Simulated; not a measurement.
# Se4As4Pr4, a composed functional +U: a self-consistent calculation at fixed positions

Program: an electronic-structure code (development build), plane waves with its own PAW datasets. The cell is a known structure type with other elements put in, at an estimated volume. It was generated, and needn't be a real material.

## Input

Lengths are in Å, energies in eV and positions fractional. Keys for the starting density, mixing and convergence are left out.

```yaml
crystal:
  lattice:
    - [4.098187, 0.0, 0.0]
    - [0.0, 4.098695, 0.0]
    - [0.0, 0.0, 17.917765]
  atoms:
    - { symbol: Se, position: [0.248, 0.7465, 0.18591] }
    - { symbol: Se, position: [0.252, 0.7535, 0.68591] }
    - { symbol: Se, position: [0.752, 0.2535, 0.81409] }
    - { symbol: Se, position: [0.748, 0.2465, 0.31409] }
    - { symbol: As, position: [0.2362, 0.2638, 0.99997] }
    - { symbol: As, position: [0.2638, 0.2362, 0.49997] }
    - { symbol: As, position: [0.7638, 0.7362, 3.0e-05] }
    - { symbol: As, position: [0.7362, 0.7638, 0.50003] }
    - { symbol: Pr, position: [0.2454, 0.7444, 0.35971] }
    - { symbol: Pr, position: [0.2546, 0.7556, 0.85971] }
    - { symbol: Pr, position: [0.7546, 0.2556, 0.64029] }
    - { symbol: Pr, position: [0.7454, 0.2444, 0.14029] }
kpoints:
  mp_grid: { grid: [5, 5, 1], shift: [0.0, 0.0, 0.5] }
magnetization:
  spin_polarized: false
scf:
  occupations: { method: gaussian, width: 0.026 }
hamiltonian:
  pseudopotentials: { kind: paw }
  xc:
    exchange: { pbe: { weight: 1.0, kappa: 1.238, mu: 0.1591 } }
    correlation: pbe
  hubbard:
    projectors: all-electron-ortho-atomic
    sites: [{ species: Pr, l: f, u_eff: 7.29 }]
basis:
  ecutwfc: 420
```

## Result

- Free energy: -68572.7795 eV per cell, -5714.3983 eV per atom (its zero depends on the PAW datasets)
- Energy extrapolated to zero smearing: -68572.7795 eV per cell
- Valence electrons: 176
- k-points at the start of the run: 13
- Spin: not polarised

Electrons near each atom are the smooth valence density's integral over a sphere (radii in Å: Se 1.40, As 1.40, Pr 1.40). The spheres may overlap, only waves up to 11 Å⁻¹ are summed, and the values aren't ionic charges.

| Atom | Electrons |
|---|---|
| Se 1 | 15.10 |
| Se 2 | 15.10 |
| Se 3 | 15.10 |
| Se 4 | 15.10 |
| As 5 | 13.85 |
| As 6 | 13.85 |
| As 7 | 13.85 |
| As 8 | 13.85 |
| Pr 9 | 10.32 |
| Pr 10 | 10.32 |
| Pr 11 | 10.32 |
| Pr 12 | 10.32 |

Eigenvalues of the Hubbard occupation matrices (for one spin):

- Pr 9 4f: 0.00 0.01 0.01 0.01 0.01 0.01 1.00
- Pr 10 4f: 0.00 0.01 0.01 0.01 0.01 0.01 1.00
- Pr 11 4f: 0.00 0.01 0.01 0.01 0.01 0.01 1.00
- Pr 12 4f: 0.00 0.01 0.01 0.01 0.01 0.01 1.00

Long-wave Fourier components of the smooth valence density, as the integral over the cell of the density times exp(-iG·r), in electrons:

| h k l | d, Å | Re | Im |
|---|---|---|---|
| 0 0 2 | 8.959 | 5.72 | 0.00 |
| 0 0 4 | 4.479 | 15.3 | 0.00 |
| 0 1 1 | 3.995 | -3.84 | 0.00 |
| 0 1 -1 | 3.995 | -3.84 | 0.00 |
| 1 0 1 | 3.995 | 3.77 | 0.00 |
| 1 0 -1 | 3.995 | 3.77 | 0.00 |
| 0 1 2 | 3.727 | 7.52 | 0.00 |
| 0 1 -2 | 3.727 | -7.52 | 0.00 |
| 1 0 2 | 3.727 | -7.49 | 0.00 |
| 1 0 -2 | 3.727 | 7.49 | 0.00 |
| 0 1 3 | 3.380 | -3.59 | 0.00 |
| 0 1 -3 | 3.380 | -3.59 | 0.00 |
| 1 0 3 | 3.379 | 3.86 | 0.00 |
| 1 0 -3 | 3.379 | 3.86 | 0.00 |

This state isn't known to be the ground state. Spin polarisation was switched off, and a magnetic state may lie much lower.
